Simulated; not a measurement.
# Li2Nb2O6, a composed functional +U: a self-consistent calculation at fixed positions

Program: an electronic-structure code (development build), plane waves with its own PAW datasets. The cell matches entry 2101177 of the Crystallography Open Database, at 1.030 times its volume per atom.

## Input

Lengths are in Å, energies in eV and positions fractional. Keys for the starting density, mixing and convergence are left out.

```yaml
crystal:
  lattice:
    - [2.66218445, 1.53701536, 4.66620064]
    - [-2.66218445, 1.53701536, 4.66620064]
    - [0.0, -3.07403072, 4.66620064]
  atoms:
    - { symbol: Li, position: [0.285, 0.285, 0.285] }
    - { symbol: Li, position: [0.785, 0.785, 0.785] }
    - { symbol: Nb, position: [0.009, 0.009, 0.009] }
    - { symbol: Nb, position: [0.509, 0.509, 0.509] }
    - { symbol: O, position: [0.1397, 0.3568, 0.7534] }
    - { symbol: O, position: [0.7534, 0.1397, 0.3568] }
    - { symbol: O, position: [0.3568, 0.7534, 0.1397] }
    - { symbol: O, position: [0.2534, 0.8568, 0.6397] }
    - { symbol: O, position: [0.8568, 0.6397, 0.2534] }
    - { symbol: O, position: [0.6397, 0.2534, 0.8568] }
kpoints:
  mp_grid: { grid: [4, 4, 4], shift: [0.0, 0.0, 0.0] }
magnetization:
  spin_polarized: true
scf:
  occupations: { method: gaussian, width: 0.0158 }
hamiltonian:
  pseudopotentials: { kind: paw }
  xc:
    exchange: { pbe: { weight: 1.0, kappa: 1.001, mu: 0.184 } }
    correlation: { lda: 1.0 }
  hubbard: { projectors: atomic, sites: [{ species: Nb, l: d, u_eff: 2.77 }] }
basis:
  ecutwfc: 420
```

## Result

- Free energy: -13009.6897 eV per cell, -1300.9690 eV per atom (its zero depends on the PAW datasets)
- Energy extrapolated to zero smearing: -13009.6897 eV per cell
- Valence electrons: 68
- k-points at the start of the run: 13
- Spin: collinear, with every site's spin moment under 0.01 μB

Electrons near each atom are the smooth valence density's integral over a sphere (radii in Å: Li 1.40, Nb 1.40, O 0.95). The spheres may overlap, only waves up to 11 Å⁻¹ are summed, and the values aren't ionic charges.

| Atom | Electrons |
|---|---|
| Li 1 | 2.80 |
| Li 2 | 2.80 |
| Nb 3 | 11.87 |
| Nb 4 | 11.87 |
| O 5 | 5.77 |
| O 6 | 5.77 |
| O 7 | 5.77 |
| O 8 | 5.77 |
| O 9 | 5.77 |
| O 10 | 5.77 |

Long-wave Fourier components of the smooth valence density, as its integral over the cell times exp(-iG·r), in electrons:

| h k l | d, Å | Re | Im |
|---|---|---|---|
| 0 1 1 | 3.851 | 18.2 | -0.52 |
| 1 1 0 | 3.851 | 18.2 | -0.52 |
| 1 0 1 | 3.851 | 18.2 | -0.52 |
| 1 1 2 | 2.788 | 9.31 | -5.87 |
| 1 2 1 | 2.788 | 9.31 | -5.87 |
| 2 1 1 | 2.788 | 9.31 | -5.87 |
| 1 0 -1 | 2.662 | 3.75 | 0.00 |
| 0 1 -1 | 2.662 | 3.75 | 0.00 |
| 1 -1 0 | 2.662 | 3.75 | 0.00 |
| 2 2 2 | 2.333 | -13.8 | -0.15 |
| 2 1 0 | 2.312 | -16.4 | -0.04 |
| 0 1 2 | 2.312 | 16.4 | 0.04 |
| 1 0 2 | 2.312 | -16.4 | -0.04 |
| 1 2 0 | 2.312 | 16.4 | 0.04 |

This state isn't known to be the ground state.
